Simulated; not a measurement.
# Sc8Te8, r2SCAN: a self-consistent calculation at fixed positions

Program: an electronic-structure code (development build), plane waves with its own PAW datasets. The cell is a slab in vacuum. It was generated, and needn't be a real material.

## Input

Lengths are in Å, energies in eV and positions fractional. Keys for the starting density, mixing and convergence are left out.

```yaml
crystal:
  lattice:
    - [4.180144, 0.0, 0.0]
    - [-2.070976, 3.593275, 0.0]
    - [0.0, 0.0, 37.901987]
  atoms:
    - { symbol: Sc, position: [0.999833, 0.989557, 0.023174] }
    - { symbol: Sc, position: [0.985537, 0.984819, 0.202211] }
    - { symbol: Sc, position: [0.949722, 0.966496, 0.380918] }
    - { symbol: Sc, position: [0.955319, 0.962561, 0.557492] }
    - { symbol: Sc, position: [0.999304, 0.00479, 0.11216] }
    - { symbol: Sc, position: [0.994056, 0.985685, 0.29128] }
    - { symbol: Sc, position: [0.943788, 0.952828, 0.469605] }
    - { symbol: Sc, position: [0.952109, 0.959877, 0.646999] }
    - { symbol: Te, position: [0.32648, 0.663734, 0.065181] }
    - { symbol: Te, position: [0.318848, 0.669356, 0.246642] }
    - { symbol: Te, position: [0.32694, 0.654619, 0.424659] }
    - { symbol: Te, position: [0.301806, 0.631235, 0.604201] }
    - { symbol: Te, position: [0.631495, 0.338425, 0.156402] }
    - { symbol: Te, position: [0.636395, 0.303843, 0.336493] }
    - { symbol: Te, position: [0.623478, 0.29542, 0.513045] }
    - { symbol: Te, position: [0.624003, 0.279014, 0.693789] }
kpoints:
  mp_grid: { grid: [5, 5, 1], shift: [0.0, 0.0, 0.0] }
magnetization:
  spin_polarized: false
scf:
  occupations: { method: fermi_dirac }
  lower_state_search: "off"
hamiltonian:
  pseudopotentials: { kind: paw }
  xc: r2scan
basis:
  ecutwfc: 500
```

## Result

- Free energy: -73102.4666 eV per cell, -4568.9042 eV per atom (its zero depends on the PAW datasets)
- Energy extrapolated to zero smearing: -73102.2793 eV per cell
- Valence electrons: 216
- k-points at the start of the run: 13
- Spin: not polarised

Electrons near each atom are the smooth valence density's integral over a sphere (radii in Å: Sc 1.40, Te 1.40). The spheres may overlap, only waves up to 11 Å⁻¹ are summed, and the values aren't ionic charges.

| Atom | Electrons |
|---|---|
| Sc 1 | 9.36 |
| Sc 2 | 9.51 |
| Sc 3 | 9.54 |
| Sc 4 | 9.50 |
| Sc 5 | 9.50 |
| Sc 6 | 9.52 |
| Sc 7 | 9.55 |
| Sc 8 | 9.43 |
| Te 9 | 14.29 |
| Te 10 | 14.32 |
| Te 11 | 14.33 |
| Te 12 | 14.32 |
| Te 13 | 14.31 |
| Te 14 | 14.32 |
| Te 15 | 14.33 |
| Te 16 | 14.11 |

Long-wave Fourier components of the smooth valence density, as its integral over the cell times exp(-iG·r), in electrons:

| h k l | d, Å | Re | Im |
|---|---|---|---|
| 0 0 1 | 37.902 | -48.7 | -57.1 |
| 0 0 2 | 18.951 | 8.14 | -45.2 |
| 0 0 3 | 12.634 | 12.4 | -8.17 |
| 0 0 4 | 9.476 | -8.71 | -2.97 |
| 0 0 5 | 7.580 | -6.94 | -17.9 |
| 0 0 6 | 6.317 | 5.58 | -12.3 |
| 0 0 7 | 5.415 | -0.50 | -1.46 |
| 0 0 8 | 4.738 | -6.80 | -5.65 |
| 0 0 9 | 4.211 | -7.47 | -12.7 |
| 0 0 10 | 3.790 | -0.08 | -9.17 |
| 1 0 0 | 3.622 | 8.34 | 2.01 |
| 1 0 1 | 3.605 | -2.47 | -16.2 |
| 1 0 -1 | 3.605 | 8.37 | -2.79 |
| 1 -1 0 | 3.605 | 15.9 | -0.14 |

This state isn't known to be the ground state.
